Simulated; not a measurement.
# Cu3Zr8, a composed functional +U: a self-consistent calculation at fixed positions

Program: an electronic-structure code (development build), plane waves with its own PAW datasets. The cell is a crystal's, with a point defect. It was generated, and needn't be a real material.

## Input

Lengths are in Å, energies in eV and positions fractional. Keys for the starting density, mixing and convergence are left out.

```yaml
crystal:
  lattice:
    - [-0.20546, 6.303287, -0.101633]
    - [6.297994, -0.20546, 0.023945]
    - [1.502345, 1.61269, -5.339444]
  atoms:
    - { symbol: Cu, position: [0.997256, 0.493689, 0.992607] }
    - { symbol: Cu, position: [0.48792, 0.00697, 0.006769] }
    - { symbol: Cu, position: [0.483945, 0.49993, 0.998652] }
    - { symbol: Zr, position: [0.167116, 0.175595, 0.340891] }
    - { symbol: Zr, position: [0.1708, 0.676874, 0.324307] }
    - { symbol: Zr, position: [0.668235, 0.18393, 0.317021] }
    - { symbol: Zr, position: [0.683214, 0.671209, 0.312522] }
    - { symbol: Zr, position: [0.33475, 0.33369, 0.67233] }
    - { symbol: Zr, position: [0.319904, 0.815352, 0.67923] }
    - { symbol: Zr, position: [0.833787, 0.318673, 0.695136] }
    - { symbol: Zr, position: [0.828728, 0.836303, 0.683058] }
kpoints:
  mp_grid: { grid: [3, 3, 4], shift: [0.5, 0.5, 0.0] }
magnetization:
  spin_polarized: false
scf:
  occupations: { method: fermi_dirac }
  lower_state_search: "off"
hamiltonian:
  pseudopotentials: { kind: paw }
  xc: { exchange: rpbe, correlation: none }
  hubbard:
    projectors: atomic
    sites: [{ species: Cu, l: d, u: 2.6, j: 0.92 }]
basis:
  ecutwfc: 420
```

## Result

- Free energy: -52853.5701 eV per cell, -4804.8700 eV per atom (its zero depends on the PAW datasets)
- Energy extrapolated to zero smearing: -52853.4524 eV per cell
- Valence electrons: 153
- k-points at the start of the run: 19
- Spin: not polarised

Electrons near each atom are the smooth valence density's integral over a sphere (radii in Å: Cu 1.40, Zr 1.40). The spheres may overlap, only waves up to 11 Å⁻¹ are summed, and the values aren't ionic charges.

| Atom | Electrons |
|---|---|
| Cu 1 | 18.80 |
| Cu 2 | 18.73 |
| Cu 3 | 18.74 |
| Zr 4 | 10.30 |
| Zr 5 | 10.26 |
| Zr 6 | 10.24 |
| Zr 7 | 10.18 |
| Zr 8 | 10.28 |
| Zr 9 | 10.25 |
| Zr 10 | 10.26 |
| Zr 11 | 10.23 |

Eigenvalues of the Hubbard occupation matrices (for one spin):

- Cu 1 3d: 0.98 0.98 0.98 0.98 0.99
- Cu 2 3d: 0.98 0.98 0.98 0.98 0.99
- Cu 3 3d: 0.98 0.98 0.98 0.98 0.99

Long-wave Fourier components of the smooth valence density, as its integral over the cell times exp(-iG·r), in electrons:

| h k l | d, Å | Re | Im |
|---|---|---|---|
| 0 1 0 | 6.040 | -18.3 | -1.80 |
| 1 0 0 | 5.980 | -16.3 | -2.67 |
| 0 0 1 | 5.318 | 19.6 | 0.88 |
| 1 0 1 | 4.783 | -16.8 | 1.81 |
| 0 1 1 | 4.690 | -16.8 | -1.61 |
| 1 -1 0 | 4.599 | -16.7 | 0.11 |
| 1 1 1 | 4.019 | -17.0 | 1.08 |
| 1 1 0 | 3.969 | -14.2 | 1.39 |
| 0 1 -1 | 3.534 | -16.0 | 0.24 |
| 1 -1 1 | 3.528 | -19.0 | 0.06 |
| 1 0 -1 | 3.472 | -16.4 | -2.01 |
| 1 -1 -1 | 3.431 | -14.4 | -0.01 |
| 2 0 1 | 3.043 | 18.9 | 6.65 |
| 0 2 0 | 3.020 | 15.8 | 0.30 |

This state isn't known to be the ground state.
